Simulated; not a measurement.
# DyF2, PBE: a self-consistent calculation at fixed positions

Program: an electronic-structure code (development build), plane waves with its own PAW datasets. The system is an isolated atom, molecule or cluster in a periodic box.

## Input

Lengths are in Å, energies in eV and positions fractional. Keys for the starting density, mixing and convergence are left out.

```yaml
crystal:
  lattice:
    - [8.314078, 0.0, 0.0]
    - [0.0, 11.574895, 0.0]
    - [0.0, 0.0, 9.84077]
  atoms:
    - { symbol: Dy, position: [0.48454075, 0.528705622, 0.602666882], spin: 5 }
    - { symbol: F, position: [0.470294381, 0.662194428, 0.397333118] }
    - { symbol: F, position: [0.529705619, 0.337805572, 0.52316515] }
kpoints:
  mp_grid: { grid: [1, 1, 1], shift: [0.0, 0.0, 0.0] }
magnetization:
  spin_polarized: true
scf:
  occupations: { method: fermi_dirac }
hamiltonian:
  pseudopotentials: { kind: paw }
  xc: pbe
basis:
  ecutwfc: 420
```

## Result

- Free energy: -12222.3931 eV per cell, -4074.1310 eV per atom (its zero depends on the PAW datasets)
- Energy extrapolated to zero smearing: -12222.3180 eV per cell
- Valence electrons: 34
- k-points at the start of the run: 1
- Spin: collinear
- Total spin moment of the cell: about 4.5 μB

Electrons near each atom are the smooth valence density's integral over a sphere (radii in Å: Dy 1.40, F 0.96). The spheres may overlap, only waves up to 11 Å⁻¹ are summed, and the values aren't ionic charges. The spin moments are the program's own, from other spheres that don't overlap.

| Atom | Electrons | Spin moment, μB |
|---|---|---|
| Dy 1 | 17.67 | 4.24 |
| F 2 | 6.59 | -0.01 |
| F 3 | 6.60 | -0.01 |

Long-wave Fourier components of the smooth valence density, as its integral over the cell times exp(-iG·r), in electrons:

| h k l | d, Å | Re | Im |
|---|---|---|---|
| 0 1 0 | 11.575 | -25.7 | 3.29 |
| 0 0 1 | 9.841 | -27.6 | 7.45 |
| 1 0 0 | 8.314 | -31.9 | -1.73 |
| 0 1 1 | 7.497 | 23.2 | -9.97 |
| 0 1 -1 | 7.497 | 17.8 | 7.22 |
| 1 1 0 | 6.753 | 26.7 | -1.45 |
| 1 -1 0 | 6.753 | 21.6 | 4.73 |
| 1 0 1 | 6.351 | 26.0 | -5.96 |
| 1 0 -1 | 6.351 | 25.9 | 8.12 |
| 0 2 0 | 5.787 | 9.32 | -5.89 |
| 1 1 1 | 5.568 | -24.5 | 7.98 |
| 1 1 -1 | 5.568 | -18.5 | -7.64 |
| 1 -1 1 | 5.568 | -15.0 | 6.00 |
| 1 -1 -1 | 5.568 | -19.2 | -10.9 |

This state isn't known to be the ground state.
